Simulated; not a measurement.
# Co3TbGa2, PBE +U: a self-consistent calculation at fixed positions

Program: an electronic-structure code (development build), plane waves with its own PAW datasets. The cell is strained, with displaced atoms. It was generated, and needn't be a real material.

## Input

Lengths are in Å, energies in eV and positions fractional. Keys for the starting density, mixing and convergence are left out.

```yaml
crystal:
  lattice:
    - [4.282611, 7.493681, 0.041636]
    - [-4.367574, 7.542734, -0.037239]
    - [0.036364, 0.00117, 4.239596]
  atoms:
    - { symbol: Co, position: [0.511502, 0.484701, 0.508229] }
    - { symbol: Co, position: [0.503402, 0.993745, 0.492728] }
    - { symbol: Co, position: [0.001037, 0.500355, 0.497336] }
    - { symbol: Tb, position: [0.001101, 0.995173, 0.993248] }
    - { symbol: Ga, position: [0.343982, 0.336564, 0.001465] }
    - { symbol: Ga, position: [0.678715, 0.659567, 0.989945] }
kpoints:
  mp_grid: { grid: [3, 3, 4], shift: [0.0, 0.0, 0.0] }
magnetization:
  spin_polarized: false
scf:
  occupations: { method: fermi_dirac, width: 0.1426 }
hamiltonian:
  pseudopotentials: { kind: paw }
  xc: pbe
  hubbard:
    projectors: atomic
    sites:
      - { species: Co, l: d, u_eff: 3.02 }
      - { species: Tb, l: f, u_eff: 3.89 }
basis:
  ecutwfc: 420
```

## Result

- Free energy: -32861.5869 eV per cell, -5476.9311 eV per atom (its zero depends on the PAW datasets)
- Energy extrapolated to zero smearing: -32861.1173 eV per cell
- Valence electrons: 96
- k-points at the start of the run: 19
- Spin: not polarised

Electrons near each atom are the smooth valence density's integral over a sphere (radii in Å: Co 1.39, Tb 1.40, Ga 1.40). The spheres may overlap, only waves up to 11 Å⁻¹ are summed, and the values aren't ionic charges.

| Atom | Electrons |
|---|---|
| Co 1 | 15.82 |
| Co 2 | 15.79 |
| Co 3 | 15.82 |
| Tb 4 | 16.68 |
| Ga 5 | 11.47 |
| Ga 6 | 11.47 |

Eigenvalues of the Hubbard occupation matrices (for one spin):

- Co 1 3d: 0.24 0.89 0.93 0.98 0.98
- Co 2 3d: 0.21 0.90 0.94 0.98 0.98
- Co 3 3d: 0.23 0.90 0.93 0.98 0.98
- Tb 4 4f: 0.00 0.00 0.44 1.00 1.00 1.00 1.00

Long-wave Fourier components of the smooth valence density, as its integral over the cell times exp(-iG·r), in electrons:

| h k l | d, Å | Re | Im |
|---|---|---|---|
| 0 1 0 | 7.534 | -11.9 | -0.52 |
| 1 1 0 | 7.518 | -10.6 | 1.32 |
| 1 0 0 | 7.460 | -11.1 | 2.15 |
| 1 2 0 | 4.358 | 21.2 | -2.97 |
| 1 -1 0 | 4.324 | 20.8 | -3.80 |
| 2 1 0 | 4.315 | 20.8 | -1.64 |
| 0 0 1 | 4.239 | -8.14 | 1.01 |
| 0 2 0 | 3.767 | 45.9 | 4.28 |
| 2 2 0 | 3.759 | 44.1 | 2.86 |
| 2 0 0 | 3.730 | 44.7 | -1.50 |
| 0 1 -1 | 3.718 | 16.9 | 1.84 |
| 1 0 1 | 3.711 | 16.3 | -0.59 |
| 1 1 1 | 3.694 | 18.0 | 2.51 |
| 1 1 -1 | 3.691 | 16.9 | -1.17 |

This state isn't known to be the ground state.
